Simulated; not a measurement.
# S4Cu2Al2, r2SCAN: a self-consistent calculation at fixed positions

Program: an electronic-structure code (development build), plane waves with its own PAW datasets. The cell is a slab in vacuum. It was generated, and needn't be a real material.

## Input

Lengths are in Å, energies in eV and positions fractional. Keys for the starting density, mixing and convergence are left out.

```yaml
crystal:
  lattice:
    - [5.264276, 0.0, 0.0]
    - [2.510944, 5.723921, 0.0]
    - [0.0, 0.0, 21.03164777]
  atoms:
    - { symbol: S, position: [0.220488, 0.069109, 0.49202895] }
    - { symbol: S, position: [0.880642, 0.680657, 0.43744509] }
    - { symbol: S, position: [0.806247, 0.873333, 0.59584717] }
    - { symbol: S, position: [0.508232, 0.464326, 0.54510052] }
    - { symbol: Cu, position: [0.015217, 0.980585, 0.40415283] }
    - { symbol: Cu, position: [0.314739, 0.362311, 0.462923] }
    - { symbol: Al, position: [0.598398, 0.769003, 0.51951256] }
    - { symbol: Al, position: [0.925693, 0.160101, 0.57279694] }
kpoints:
  mp_grid: { grid: [4, 3, 1], shift: [0.5, 0.0, 0.0] }
magnetization:
  spin_polarized: false
scf:
  occupations: { method: fermi_dirac }
  lower_state_search: "off"
hamiltonian:
  pseudopotentials: { kind: paw }
  xc: r2scan
efield:
  axis: 3
  dipole_correction: true
basis:
  ecutwfc: 500
```

## Result

- Free energy: -17969.1753 eV per cell, -2246.1469 eV per atom (its zero depends on the PAW datasets)
- Energy extrapolated to zero smearing: -17969.1706 eV per cell
- Valence electrons: 68
- k-points at the start of the run: 6
- Spin: not polarised

Electrons near each atom are the smooth valence density's integral over a sphere (radii in Å: S 1.32, Cu 1.40, Al 1.40). The spheres may overlap, only waves up to 11 Å⁻¹ are summed, and the values aren't ionic charges.

| Atom | Electrons |
|---|---|
| S 1 | 5.67 |
| S 2 | 5.41 |
| S 3 | 5.48 |
| S 4 | 5.49 |
| Cu 5 | 18.22 |
| Cu 6 | 18.62 |
| Al 7 | 2.75 |
| Al 8 | 2.23 |

Long-wave Fourier components of the smooth valence density, as its integral over the cell times exp(-iG·r), in electrons:

| h k l | d, Å | Re | Im |
|---|---|---|---|
| 0 0 1 | 21.032 | -61.3 | -11.0 |
| 0 0 2 | 10.516 | 43.6 | 19.2 |
| 0 0 3 | 7.011 | -21.4 | -22.8 |
| 0 1 0 | 5.724 | 8.03 | -5.74 |
| 0 1 1 | 5.523 | -6.47 | 1.15 |
| 0 1 -1 | 5.523 | -3.36 | 12.1 |
| 0 0 4 | 5.258 | 1.69 | 21.3 |
| 0 1 2 | 5.027 | 0.09 | -0.30 |
| 0 1 -2 | 5.027 | -6.02 | -17.3 |
| 1 0 0 | 4.821 | 11.3 | -12.3 |
| 1 1 0 | 4.744 | 6.72 | 16.3 |
| 1 0 1 | 4.699 | -14.3 | 3.42 |
| 1 0 -1 | 4.699 | -1.79 | 21.9 |
| 1 1 1 | 4.628 | -2.46 | -20.5 |

This state isn't known to be the ground state.
